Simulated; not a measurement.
# B8Ir8Ca4, r2SCAN: a self-consistent calculation at fixed positions

Program: an electronic-structure code (development build), plane waves with its own PAW datasets. The cell is strained, with displaced atoms. It was generated, and needn't be a real material.

## Input

Lengths are in Å, energies in eV and positions fractional. Keys for the starting density, mixing and convergence are left out.

```yaml
crystal:
  lattice:
    - [5.284708, 4.476895, 5.782941]
    - [0.026949, -4.523565, 2.903633]
    - [5.35705, -0.043614, -2.923143]
  atoms:
    - { symbol: B, position: [0.159957, 0.538281, 0.837307] }
    - { symbol: B, position: [0.669677, 0.04996, 0.360721] }
    - { symbol: B, position: [0.332733, 0.976048, 0.642935] }
    - { symbol: B, position: [0.836589, 0.462118, 0.154695] }
    - { symbol: B, position: [0.224241, 0.361907, 0.30442] }
    - { symbol: B, position: [0.717678, 0.842937, 0.779876] }
    - { symbol: B, position: [0.015411, 0.888322, 0.479986] }
    - { symbol: B, position: [0.530213, 0.399127, 0.967609] }
    - { symbol: Ir, position: [0.194112, 0.178941, 0.553985] }
    - { symbol: Ir, position: [0.695101, 0.688728, 0.052366] }
    - { symbol: Ir, position: [0.323127, 0.322737, 0.934278] }
    - { symbol: Ir, position: [0.828977, 0.818432, 0.447115] }
    - { symbol: Ir, position: [0.18918, 0.707867, 0.578138] }
    - { symbol: Ir, position: [0.695143, 0.158629, 0.056039] }
    - { symbol: Ir, position: [0.041624, 0.570677, 0.200926] }
    - { symbol: Ir, position: [0.567776, 0.057001, 0.683147] }
    - { symbol: Ca, position: [0.992506, 0.006201, 0.974048] }
    - { symbol: Ca, position: [0.504088, 0.483727, 0.495508] }
    - { symbol: Ca, position: [0.370549, 0.868967, 0.108776] }
    - { symbol: Ca, position: [0.880293, 0.382669, 0.610848] }
kpoints:
  mp_grid: { grid: [2, 4, 3], shift: [0.5, 0.5, 0.0] }
magnetization:
  spin_polarized: false
scf:
  occupations: { method: gaussian, width: 0.0445 }
  lower_state_search: "off"
hamiltonian:
  pseudopotentials: { kind: paw }
  xc: r2scan
basis:
  ecutwfc: 500
```

## Result

- Free energy: -104140.2741 eV per cell, -5207.0137 eV per atom (its zero depends on the PAW datasets)
- Energy extrapolated to zero smearing: -104140.2719 eV per cell
- Valence electrons: 200
- k-points at the start of the run: 12
- Spin: not polarised

Electrons near each atom are the smooth valence density's integral over a sphere (radii in Å: B 1.15, Ir 1.40, Ca 1.40). The spheres may overlap, only waves up to 11 Å⁻¹ are summed, and the values aren't ionic charges.

| Atom | Electrons |
|---|---|
| B 1 | 3.12 |
| B 2 | 3.23 |
| B 3 | 3.57 |
| B 4 | 3.38 |
| B 5 | 3.10 |
| B 6 | 3.48 |
| B 7 | 3.90 |
| B 8 | 3.27 |
| Ir 9 | 16.66 |
| Ir 10 | 16.53 |
| Ir 11 | 16.50 |
| Ir 12 | 16.94 |
| Ir 13 | 16.77 |
| Ir 14 | 16.65 |
| Ir 15 | 16.59 |
| Ir 16 | 16.57 |
| Ca 17 | 8.58 |
| Ca 18 | 8.51 |
| Ca 19 | 8.51 |
| Ca 20 | 8.56 |

Long-wave Fourier components of the smooth valence density, as the integral over the cell of the density times exp(-iG·r), in electrons:

| h k l | d, Å | Re | Im |
|---|---|---|---|
| 1 0 0 | 8.832 | 2.57 | 3.02 |
| 0 0 1 | 5.800 | -1.91 | 4.08 |
| 1 0 1 | 5.345 | -1.29 | 0.71 |
| 0 1 0 | 5.206 | 4.13 | 2.70 |
| 1 -1 0 | 4.522 | 0.42 | -3.33 |
| 1 0 -1 | 4.469 | -28.5 | 28.9 |
| 1 1 0 | 4.449 | -23.9 | 29.1 |
| 0 1 -1 | 4.440 | -22.9 | -25.0 |
| 2 0 0 | 4.416 | -24.2 | -17.0 |
| 1 -1 1 | 4.257 | -0.76 | 6.89 |
| 2 0 1 | 3.895 | 1.81 | -0.76 |
| 1 1 -1 | 3.729 | 0.53 | -1.89 |
| 0 1 1 | 3.481 | 12.4 | 3.49 |
| 2 -1 1 | 3.424 | 9.03 | 2.42 |

This state isn't known to be the ground state.
